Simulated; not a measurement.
# Sr2In4P4As, a composed functional: a self-consistent calculation at fixed positions

Program: an electronic-structure code (development build), plane waves with its own PAW datasets. The cell is a crystal's, with a point defect. It was generated, and needn't be a real material.

## Input

Lengths are in Å, energies in eV and positions fractional. Keys for the starting density, mixing and convergence are left out.

```yaml
crystal:
  lattice:
    - [2.071242, 3.589977, 0.009989]
    - [-2.101437, 3.60741, 0.002797]
    - [0.03129, 0.032113, 18.125021]
  atoms:
    - { symbol: Sr, position: [0.959531, 0.011707, 0.497077] }
    - { symbol: Sr, position: [0.994622, 0.987601, 0.001117] }
    - { symbol: In, position: [0.706618, 0.611106, 0.330426] }
    - { symbol: In, position: [0.3289, 0.331999, 0.830038] }
    - { symbol: In, position: [0.628741, 0.721832, 0.178823] }
    - { symbol: In, position: [0.306377, 0.347067, 0.662958] }
    - { symbol: P, position: [0.417642, 0.284857, 0.38318] }
    - { symbol: P, position: [0.65062, 0.679149, 0.895216] }
    - { symbol: P, position: [0.372479, 0.372181, 0.101974] }
    - { symbol: P, position: [0.649083, 0.698152, 0.60937] }
    - { symbol: As, position: [0.431976, 0.238823, 0.232557] }
kpoints:
  mp_grid: { grid: [5, 5, 1], shift: [0.5, 0.0, 0.5] }
magnetization:
  spin_polarized: false
scf:
  occupations: { method: gaussian, width: 0.0128 }
  lower_state_search: "off"
hamiltonian:
  pseudopotentials: { kind: paw }
  xc: { exchange: b88, correlation: lyp }
basis:
  ecutwfc: 420
```

## Result

- Free energy: -37474.6174 eV per cell, -3406.7834 eV per atom (its zero depends on the PAW datasets)
- Energy extrapolated to zero smearing: -37474.6171 eV per cell
- Valence electrons: 107
- k-points at the start of the run: 13
- Spin: not polarised

Electrons near each atom are the smooth valence density's integral over a sphere (radii in Å: Sr 1.40, In 1.40, P 1.39, As 1.40). The spheres may overlap, only waves up to 11 Å⁻¹ are summed, and the values aren't ionic charges.

| Atom | Electrons |
|---|---|
| Sr 1 | 8.07 |
| Sr 2 | 8.10 |
| In 3 | 11.65 |
| In 4 | 11.44 |
| In 5 | 11.91 |
| In 6 | 11.51 |
| P 7 | 4.68 |
| P 8 | 4.51 |
| P 9 | 4.65 |
| P 10 | 4.58 |
| As 11 | 14.61 |

Long-wave Fourier components of the smooth valence density, as its integral over the cell times exp(-iG·r), in electrons:

| h k l | d, Å | Re | Im |
|---|---|---|---|
| 0 0 1 | 18.125 | 0.87 | -15.6 |
| 0 0 2 | 9.062 | -18.3 | -2.48 |
| 0 0 3 | 6.042 | -2.73 | 15.4 |
| 0 0 4 | 4.531 | -3.60 | 4.61 |
| 0 0 5 | 3.625 | 8.95 | -12.6 |
| 0 1 0 | 3.623 | -9.87 | -11.3 |
| 1 1 0 | 3.599 | -16.2 | 11.8 |
| 1 0 0 | 3.597 | -21.8 | -3.06 |
| 0 1 -1 | 3.554 | -6.46 | 2.59 |
| 0 1 1 | 3.552 | 10.3 | -0.51 |
| 1 1 1 | 3.532 | -9.96 | 4.86 |
| 1 0 1 | 3.531 | 14.9 | 8.75 |
| 1 1 -1 | 3.527 | 10.0 | -2.09 |
| 1 0 -1 | 3.525 | -19.9 | -14.6 |

This state isn't known to be the ground state.
